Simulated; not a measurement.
# Co4O8B2, PBE +U: a self-consistent calculation at fixed positions

Program: an electronic-structure code (development build), plane waves with its own PAW datasets. The cell is a known structure type with other elements put in, at an estimated volume. It was generated, and needn't be a real material.

## Input

Lengths are in Å, energies in eV and positions fractional. Keys for the starting density, mixing and convergence are left out.

```yaml
crystal:
  lattice:
    - [0.0, 3.99395625, 3.99395625]
    - [3.99395625, 0.0, 3.99395625]
    - [3.99395625, 3.99395625, 0.0]
  atoms:
    - { symbol: Co, position: [0.625, 0.625, 0.625], spin: 3.0 }
    - { symbol: Co, position: [0.125, 0.625, 0.625], spin: 3.0 }
    - { symbol: Co, position: [0.625, 0.625, 0.125], spin: 3.0 }
    - { symbol: Co, position: [0.625, 0.125, 0.625], spin: 3.0 }
    - { symbol: O, position: [0.38, 0.38, 0.38], spin: 0.0 }
    - { symbol: O, position: [0.39, 0.87, 0.87], spin: 0.0 }
    - { symbol: O, position: [0.38, 0.38, 0.86], spin: 0.0 }
    - { symbol: O, position: [0.87, 0.39, 0.87], spin: 0.0 }
    - { symbol: O, position: [0.86, 0.38, 0.38], spin: 0.0 }
    - { symbol: O, position: [0.87, 0.87, 0.87], spin: 0.0 }
    - { symbol: O, position: [0.38, 0.86, 0.38], spin: 0.0 }
    - { symbol: O, position: [0.87, 0.87, 0.39], spin: 0.0 }
    - { symbol: B, position: [0.0, 0.0, 0.0], spin: 0.0 }
    - { symbol: B, position: [0.25, 0.25, 0.25], spin: 0.0 }
kpoints:
  mp_grid: { grid: [4, 4, 4], shift: [0.0, 0.0, 0.0] }
magnetization:
  spin_polarized: true
scf:
  occupations: { method: fermi_dirac }
hamiltonian:
  pseudopotentials: { kind: paw }
  xc: pbe
  hubbard:
    projectors: all-electron-ortho-atomic
    sites: [{ species: Co, l: d, u_eff: 6.61 }]
basis:
  ecutwfc: 420
```

## Result

- Free energy: -25338.5730 eV per cell, -1809.8981 eV per atom (its zero depends on the PAW datasets)
- Energy extrapolated to zero smearing: -25338.4997 eV per cell
- Valence electrons: 122
- k-points at the start of the run: 36 (the crystal's symmetry wasn't imposed)
- Spin: collinear
- Total spin moment of the cell: about 10.0 μB

Electrons near each atom are the smooth valence density's integral over a sphere (radii in Å: Co 1.39, O 0.95, B 1.15). The spheres may overlap, only waves up to 11 Å⁻¹ are summed, and the values aren't ionic charges. The spin moments are the program's own, from other spheres that don't overlap.

| Atom | Electrons | Spin moment, μB |
|---|---|---|
| Co 1 | 17.40 | 2.37 |
| Co 2 | 17.40 | 2.38 |
| Co 3 | 17.40 | 2.37 |
| Co 4 | 17.40 | 2.37 |
| O 5 | 5.72 | -0.06 |
| O 6 | 5.72 | -0.07 |
| O 7 | 5.72 | -0.05 |
| O 8 | 5.73 | -0.03 |
| O 9 | 5.72 | -0.07 |
| O 10 | 5.72 | -0.06 |
| O 11 | 5.73 | -0.03 |
| O 12 | 5.72 | -0.05 |
| B 13 | 2.50 | 0.05 |
| B 14 | 2.50 | 0.05 |

Long-wave Fourier components of the smooth valence density, as its integral over the cell times exp(-iG·r), in electrons:

| h k l | d, Å | Re | Im |
|---|---|---|---|
| 0 0 1 | 4.612 | -20.1 | 20.1 |
| 0 1 0 | 4.612 | -20.1 | 20.1 |
| 1 0 0 | 4.612 | -20.2 | 20.2 |
| 1 1 1 | 4.612 | -20.1 | -20.1 |
| 0 1 -1 | 2.824 | 1.99 | 0.00 |
| 1 0 -1 | 2.824 | 1.98 | 0.00 |
| 1 1 2 | 2.824 | 1.93 | 0.00 |
| 1 2 1 | 2.824 | 1.99 | 0.00 |
| 1 -1 0 | 2.824 | 1.93 | 0.00 |
| 2 1 1 | 2.824 | 1.98 | 0.00 |
| 0 1 2 | 2.408 | 15.9 | 15.9 |
| 0 2 1 | 2.408 | 15.8 | 15.8 |
| 1 0 2 | 2.408 | 15.8 | 15.8 |
| 1 1 -1 | 2.408 | 15.9 | -15.9 |

This state isn't known to be the ground state.
